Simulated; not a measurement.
# NaRb3, HSE06: a self-consistent calculation at fixed positions

Program: an electronic-structure code (development build), plane waves with its own PAW datasets. The cell is a known structure type with other elements put in, then strained and with its atoms displaced. It was generated, and needn't be a real material.

## Input

Lengths are in Å, energies in eV and positions fractional. Keys for the starting density, mixing and convergence are left out.

```yaml
crystal:
  lattice:
    - [5.28749, 0.008144, -0.0123]
    - [0.008144, 5.263994, -0.01411]
    - [-0.0123, -0.01411, 5.269244]
  atoms:
    - { symbol: Na, position: [0.97222, 0.025111, 0.042703] }
    - { symbol: Rb, position: [0.973284, 0.538144, 0.499107] }
    - { symbol: Rb, position: [0.536297, 0.994259, 0.518178] }
    - { symbol: Rb, position: [0.496957, 0.476163, 0.994364] }
kpoints:
  mp_grid: { grid: [2, 2, 2], shift: [0, 0, 0] }
magnetization:
  spin_polarized: false
scf:
  occupations: { method: fermi_dirac }
hamiltonian:
  pseudopotentials: { kind: paw }
  xc: hse06
basis:
  ecutwfc: 420
```

## Result

The hybrid ran on the mesh above. Its free energy and density were then corrected to a 4×4×4 mesh, by adding the change that a PBE run showed between the two meshes.

- Free energy: -11293.2142 eV per cell, -2823.3035 eV per atom (its zero depends on the PAW datasets)
- Valence electrons: 36
- k-points at the start of the run: 8
- Spin: not polarised

Electrons near each atom are the smooth valence density's integral over a sphere (radii in Å: Na 1.40, Rb 1.40). The spheres may overlap, only waves up to 11 Å⁻¹ are summed, and the values aren't ionic charges.

| Atom | Electrons |
|---|---|
| Na 1 | 8.39 |
| Rb 2 | 7.51 |
| Rb 3 | 7.51 |
| Rb 4 | 7.51 |

Long-wave Fourier components of the smooth valence density, as its integral over the cell times exp(-iG·r), in electrons:

| h k l | d, Å | Re | Im |
|---|---|---|---|
| 1 0 0 | 5.287 | 1.32 | 3.81 |
| 0 0 1 | 5.269 | 1.12 | -1.15 |
| 0 1 0 | 5.264 | 1.52 | -0.42 |
| 1 0 -1 | 3.741 | 1.39 | 1.73 |
| 1 1 0 | 3.736 | 2.07 | 2.36 |
| 0 1 -1 | 3.734 | 1.95 | -1.83 |
| 1 -1 0 | 3.725 | 2.25 | 0.97 |
| 1 0 1 | 3.724 | 1.81 | -3.55 |
| 0 1 1 | 3.714 | 1.40 | -4.67 |
| 1 1 -1 | 3.058 | 19.0 | 1.79 |
| 1 -1 1 | 3.042 | 18.5 | 0.17 |
| 1 -1 -1 | 3.041 | 17.6 | 4.08 |
| 1 1 1 | 3.038 | 18.7 | -2.33 |
| 2 0 0 | 2.644 | 15.7 | 1.89 |

This state isn't known to be the ground state.
